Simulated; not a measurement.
# Cd2CuHf, r2SCAN: a self-consistent calculation at fixed positions

Program: an electronic-structure code (development build), plane waves with its own PAW datasets. The cell is a known structure type with other elements put in, then strained and with its atoms displaced. It was generated, and needn't be a real material.

## Input

Lengths are in Å, energies in eV and positions fractional. Keys for the starting density, mixing and convergence are left out.

```yaml
crystal:
  lattice:
    - [0.020909, 3.245679, 3.326906]
    - [3.322949, 0.008876, 3.338939]
    - [3.428832, 3.363595, -0.097007]
  atoms:
    - { symbol: Cd, position: [0.070019, 0.999052, 0.97893] }
    - { symbol: Cd, position: [0.727413, 0.740586, 0.74194] }
    - { symbol: Cu, position: [0.536792, 0.4335, 0.528819] }
    - { symbol: Hf, position: [0.241756, 0.365555, 0.20168] }
kpoints:
  mp_grid: { grid: [5, 5, 5], shift: [0.0, 0.5, 0.0] }
magnetization:
  spin_polarized: false
scf:
  occupations: { method: gaussian, width: 0.0762 }
  lower_state_search: "off"
hamiltonian:
  pseudopotentials: { kind: paw }
  xc: r2scan
basis:
  ecutwfc: 500
```

## Result

- Free energy: -38898.9195 eV per cell, -9724.7299 eV per atom (its zero depends on the PAW datasets)
- Energy extrapolated to zero smearing: -38898.9182 eV per cell
- Valence electrons: 85
- k-points at the start of the run: 63
- Spin: not polarised

Electrons near each atom are the smooth valence density's integral over a sphere (radii in Å: Cd 1.40, Cu 1.40, Hf 1.40). The spheres may overlap, only waves up to 11 Å⁻¹ are summed, and the values aren't ionic charges.

| Atom | Electrons |
|---|---|
| Cd 1 | 19.15 |
| Cd 2 | 18.97 |
| Cu 3 | 18.55 |
| Hf 4 | 23.97 |

Long-wave Fourier components of the smooth valence density, as its integral over the cell times exp(-iG·r), in electrons:

| h k l | d, Å | Re | Im |
|---|---|---|---|
| 0 0 1 | 3.990 | 4.94 | 1.41 |
| 1 1 1 | 3.840 | 9.83 | -1.16 |
| 0 1 0 | 3.826 | -13.3 | -5.74 |
| 1 0 0 | 3.806 | -2.76 | -7.39 |
| 1 1 0 | 3.379 | -0.47 | 5.55 |
| 0 1 1 | 3.363 | -2.09 | 11.7 |
| 1 0 1 | 3.297 | -3.69 | -19.6 |
| 1 0 -1 | 2.413 | 47.8 | -9.38 |
| 1 1 2 | 2.400 | 49.0 | -1.77 |
| 0 1 -1 | 2.398 | 40.5 | -6.49 |
| 1 2 1 | 2.355 | 39.1 | -7.29 |
| 2 1 1 | 2.323 | 43.8 | -10.4 |
| 1 -1 0 | 2.312 | 40.6 | -1.48 |
| 1 1 -1 | 2.072 | -14.8 | -6.93 |

This state isn't known to be the ground state.
